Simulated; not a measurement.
# Au4Sm4, a composed functional +U: a self-consistent calculation at fixed positions

Program: an electronic-structure code (development build), plane waves with its own PAW datasets. The cell is strained, with displaced atoms. It was generated, and needn't be a real material.

## Input

Lengths are in Å, energies in eV and positions fractional. Keys for the starting density, mixing and convergence are left out.

```yaml
crystal:
  lattice:
    - [7.443939, 3.739986, -0.03553]
    - [0.000883, 7.478206, -0.041177]
    - [-0.007471, -0.020588, 3.719003]
  atoms:
    - { symbol: Au, position: [0.994864, 0.005003, 0.000559] }
    - { symbol: Au, position: [0.995016, 0.504196, 0.004157] }
    - { symbol: Au, position: [0.497005, 0.247354, 0.990412] }
    - { symbol: Au, position: [0.499767, 0.753189, 0.004142] }
    - { symbol: Sm, position: [0.253517, 0.124414, 0.489375] }
    - { symbol: Sm, position: [0.243384, 0.634962, 0.489997] }
    - { symbol: Sm, position: [0.744738, 0.375676, 0.502856] }
    - { symbol: Sm, position: [0.75339, 0.868721, 0.514166] }
kpoints:
  mp_grid: { grid: [3, 3, 5], shift: [0.5, 0.0, 0.5] }
magnetization:
  spin_polarized: false
scf:
  occupations: { method: fermi_dirac }
hamiltonian:
  pseudopotentials: { kind: paw }
  xc: { exchange: { rpbe: 0.89, rpw86: 0.11 }, correlation: pbesol }
  hubbard:
    projectors: all-electron-ortho-atomic
    sites: [{ species: Sm, l: f, u_eff: 3.4 }]
basis:
  ecutwfc: 420
```

## Result

- Free energy: -85821.4589 eV per cell, -10727.6824 eV per atom (its zero depends on the PAW datasets)
- Energy extrapolated to zero smearing: -85821.2970 eV per cell
- Valence electrons: 140
- k-points at the start of the run: 23
- Spin: not polarised

Electrons near each atom are the smooth valence density's integral over a sphere (radii in Å: Au 1.40, Sm 1.40). The spheres may overlap, only waves up to 11 Å⁻¹ are summed, and the values aren't ionic charges.

| Atom | Electrons |
|---|---|
| Au 1 | 17.86 |
| Au 2 | 17.85 |
| Au 3 | 17.85 |
| Au 4 | 17.86 |
| Sm 5 | 13.76 |
| Sm 6 | 13.76 |
| Sm 7 | 13.76 |
| Sm 8 | 13.77 |

Eigenvalues of the Hubbard occupation matrices (for one spin):

- Sm 5 4f: 0.00 0.00 0.00 0.00 0.96 0.97 0.97
- Sm 6 4f: 0.00 0.00 0.00 0.00 0.96 0.97 0.97
- Sm 7 4f: 0.00 0.00 0.00 0.00 0.96 0.97 0.97
- Sm 8 4f: 0.00 0.00 0.00 0.00 0.95 0.97 0.97

Long-wave Fourier components of the smooth valence density, as its integral over the cell times exp(-iG·r), in electrons:

| h k l | d, Å | Re | Im |
|---|---|---|---|
| 1 0 0 | 7.444 | 0.09 | 0.77 |
| 1 1 0 | 6.683 | -0.81 | 0.01 |
| 0 1 0 | 6.682 | 0.86 | 0.96 |
| 2 1 0 | 4.135 | 1.01 | 0.95 |
| 1 -1 0 | 4.134 | -0.50 | -1.77 |
| 1 2 0 | 3.739 | 13.5 | -0.36 |
| 2 0 0 | 3.722 | 13.4 | 1.67 |
| 0 0 1 | 3.719 | 13.5 | -0.18 |
| 2 2 0 | 3.341 | 1.70 | -0.29 |
| 0 2 0 | 3.341 | -1.83 | -1.35 |
| 1 0 -1 | 3.332 | 2.18 | 1.37 |
| 1 0 1 | 3.321 | -2.29 | -0.27 |
| 1 1 -1 | 3.266 | 0.80 | 0.09 |
| 0 1 -1 | 3.261 | -0.28 | -1.42 |

This state isn't known to be the ground state.
